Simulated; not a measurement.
# Al2, PBE: a self-consistent calculation at fixed positions

Program: an electronic-structure code (development build), plane waves with its own PAW datasets. The cell is a known structure type with other elements put in, then strained and with its atoms displaced. It was generated, and needn't be a real material.

## Input

Lengths are in Å, energies in eV and positions fractional. Keys for the starting density, mixing and convergence are left out.

```yaml
crystal:
  lattice:
    - [-0.002644, 2.135224, 2.142296]
    - [2.137159, -0.002226, 2.141878]
    - [2.142327, 2.139975, -0.007395]
  atoms:
    - { symbol: Al, position: [0.478778, 0.495415, 0.520786] }
    - { symbol: Al, position: [0.97455, 0.00295, 0.010048] }
kpoints:
  mp_grid: { grid: [7, 7, 7], shift: [0.0, 0.5, 0.5] }
magnetization:
  spin_polarized: false
scf:
  occupations: { method: fermi_dirac }
  lower_state_search: "off"
hamiltonian:
  pseudopotentials: { kind: paw }
  xc: pbe
basis:
  ecutwfc: 420
```

## Result

- Free energy: -1068.1108 eV per cell, -534.0554 eV per atom (its zero depends on the PAW datasets)
- Energy extrapolated to zero smearing: -1068.0981 eV per cell
- Valence electrons: 6
- k-points at the start of the run: 172
- Spin: not polarised

Electrons near each atom are the smooth valence density's integral over a sphere (radii in Å: Al 1.40). The spheres may overlap, only waves up to 11 Å⁻¹ are summed, and the values aren't ionic charges.

| Atom | Electrons |
|---|---|
| Al 1 | 3.68 |
| Al 2 | 3.68 |

Long-wave Fourier components of the smooth valence density, as its integral over the cell times exp(-iG·r), in electrons:

| h k l | d, Å | Re | Im |
|---|---|---|---|
| 1 1 0 | 2.146 | -0.14 | -0.02 |
| 0 1 1 | 2.141 | -0.17 | 0.02 |
| 1 0 1 | 2.139 | -0.15 | -0.01 |
| 1 0 -1 | 1.518 | -0.35 | -0.09 |
| 0 1 -1 | 1.517 | -0.36 | -0.04 |
| 1 1 2 | 1.514 | -0.35 | 0.01 |
| 1 2 1 | 1.513 | -0.35 | -0.02 |
| 2 1 1 | 1.512 | -0.35 | -0.07 |
| 1 -1 0 | 1.512 | -0.35 | -0.05 |
| 0 0 2 | 1.240 | -0.14 | 0.03 |
| 2 0 0 | 1.236 | -0.14 | -0.04 |
| 0 2 0 | 1.236 | -0.14 | 0.00 |
| 2 2 2 | 1.234 | -0.14 | -0.02 |
| 1 1 -2 | 0.877 | 0.03 | 0.01 |

This state isn't known to be the ground state.
